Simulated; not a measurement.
# H8Na2Ga2, r2SCAN with spin-orbit coupling: a self-consistent calculation at fixed positions

Program: an electronic-structure code (development build), plane waves with its own PAW datasets. The cell is strained, with displaced atoms. It was generated, and needn't be a real material.

## Input

Lengths are in Å, energies in eV and positions fractional. Keys for the starting density, mixing and convergence are left out.

```yaml
crystal:
  lattice:
    - [3.432197, 3.151391, 0.005216]
    - [3.434493, -3.153889, 0.001783]
    - [-0.007021, -0.003745, -6.876359]
  atoms:
    - { symbol: H, position: [0.18346, 0.176169, 0.765774] }
    - { symbol: H, position: [0.811268, 0.772587, 0.240111] }
    - { symbol: H, position: [0.172127, 0.177515, 0.25473] }
    - { symbol: H, position: [0.806424, 0.805507, 0.739439] }
    - { symbol: H, position: [0.697924, 0.311429, 0.551731] }
    - { symbol: H, position: [0.306659, 0.716356, 0.063938] }
    - { symbol: H, position: [0.316906, 0.688253, 0.427339] }
    - { symbol: H, position: [0.681255, 0.319105, 0.929511] }
    - { symbol: Na, position: [0.33814, 0.642886, 0.759977] }
    - { symbol: Na, position: [0.621253, 0.421208, 0.248006] }
    - { symbol: Ga, position: [0.850395, 0.19018, 0.763872] }
    - { symbol: Ga, position: [0.155376, 0.81511, 0.246667] }
kpoints:
  mp_grid: { grid: [4, 4, 3], shift: [0.0, 0.5, 0.5] }
magnetization:
  noncollinear: true
  spin_orbit: true
scf:
  occupations: { method: fermi_dirac }
hamiltonian:
  pseudopotentials: { kind: paw_fr }
  xc: r2scan
basis:
  ecutwfc: 500
```

## Result

- Free energy: -10681.3409 eV per cell, -890.1117 eV per atom (its zero depends on the PAW datasets)
- Energy extrapolated to zero smearing: -10681.3409 eV per cell
- Valence electrons: 52
- k-points at the start of the run: 24
- Spin: spinor wavefunctions, with every site's spin moment under 0.01 μB

Electrons near each atom are the smooth valence density's integral over a sphere (radii in Å: H 0.66, Na 1.40, Ga 1.40). The spheres may overlap, only waves up to 11 Å⁻¹ are summed, and the values aren't ionic charges.

| Atom | Electrons |
|---|---|
| H 1 | 0.70 |
| H 2 | 0.69 |
| H 3 | 0.66 |
| H 4 | 0.63 |
| H 5 | 0.66 |
| H 6 | 0.75 |
| H 7 | 0.72 |
| H 8 | 0.74 |
| Na 9 | 8.25 |
| Na 10 | 8.35 |
| Ga 11 | 12.47 |
| Ga 12 | 12.60 |

Long-wave Fourier components of the smooth valence density, as the integral over the cell of the density times exp(-iG·r), in electrons:

| h k l | d, Å | Re | Im |
|---|---|---|---|
| 0 0 1 | 6.876 | 1.91 | -0.17 |
| 0 1 0 | 4.646 | -3.13 | 2.43 |
| 1 0 0 | 4.643 | 3.09 | -1.35 |
| 1 0 -1 | 3.852 | 7.12 | -1.63 |
| 0 1 -1 | 3.851 | -10.8 | -1.91 |
| 0 1 1 | 3.849 | 11.1 | 1.46 |
| 1 0 1 | 3.844 | -6.43 | 1.68 |
| 0 0 2 | 3.438 | -34.1 | 2.16 |
| 1 1 0 | 3.433 | 33.4 | -2.21 |
| 1 -1 0 | 3.153 | -9.32 | -0.37 |
| 1 1 -1 | 3.074 | 0.19 | -0.22 |
| 1 1 1 | 3.069 | 2.62 | -0.23 |
| 1 -1 -1 | 2.867 | 26.0 | 4.68 |
| 1 -1 1 | 2.865 | -27.2 | -3.44 |

This state isn't known to be the ground state.
